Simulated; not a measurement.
# N3Ce, a composed functional: a self-consistent calculation at fixed positions

Program: an electronic-structure code (development build), plane waves with its own PAW datasets. The cell is a known structure type with other elements put in, then strained and with its atoms displaced. It was generated, and needn't be a real material.

## Input

Lengths are in Å, energies in eV and positions fractional. Keys for the starting density, mixing and convergence are left out.

```yaml
crystal:
  lattice:
    - [3.855, 0.00858, -0.068086]
    - [0.00858, 3.876211, 0.048116]
    - [-0.068086, 0.048116, 3.84959]
  atoms:
    - { symbol: "N", position: [0.019327, 0.493454, 0.449939] }
    - { symbol: "N", position: [0.508092, 0.982066, 0.510195] }
    - { symbol: "N", position: [0.493637, 0.533537, 0.063306] }
    - { symbol: Ce, position: [0.999043, 0.003472, 0.986407] }
kpoints:
  mp_grid: { grid: [5, 5, 5], shift: [0.0, 0.0, 0.0] }
magnetization:
  spin_polarized: false
scf:
  occupations: { method: fermi_dirac, width: 0.0167 }
  lower_state_search: standard
hamiltonian:
  pseudopotentials: { kind: paw }
  xc: { exchange: r2scan, correlation: pbe }
basis:
  ecutwfc: 500
```

## Result

- Free energy: -7738.5961 eV per cell, -1934.6490 eV per atom (its zero depends on the PAW datasets)
- Energy extrapolated to zero smearing: -7738.5956 eV per cell
- Valence electrons: 27
- k-points at the start of the run: 63
- Spin: not polarised

Electrons near each atom are the smooth valence density's integral over a sphere (radii in Å: N 1.02, Ce 1.40). The spheres may overlap, only waves up to 11 Å⁻¹ are summed, and the values aren't ionic charges.

| Atom | Electrons |
|---|---|
| N 1 | 4.35 |
| N 2 | 4.36 |
| N 3 | 4.34 |
| Ce 4 | 9.09 |

Long-wave Fourier components of the smooth valence density, as its integral over the cell times exp(-iG·r), in electrons:

| h k l | d, Å | Re | Im |
|---|---|---|---|
| 0 1 0 | 3.875 | 2.58 | 0.97 |
| 1 0 0 | 3.853 | 2.43 | -0.40 |
| 0 0 1 | 3.847 | 2.29 | -1.93 |
| 1 0 -1 | 2.772 | 1.27 | -0.23 |
| 0 1 1 | 2.765 | 1.03 | 2.90 |
| 1 1 0 | 2.739 | 0.64 | -0.50 |
| 1 -1 0 | 2.725 | 0.62 | 1.81 |
| 0 1 -1 | 2.697 | 0.55 | -2.21 |
| 1 0 1 | 2.675 | 0.73 | 0.40 |
| 1 -1 -1 | 2.270 | 8.80 | -0.04 |
| 1 1 -1 | 2.239 | 9.01 | -0.34 |
| 1 1 1 | 2.224 | 8.70 | -0.54 |
| 1 -1 1 | 2.180 | 8.60 | -0.20 |
| 0 2 0 | 1.938 | 6.40 | -0.18 |

This state isn't known to be the ground state.
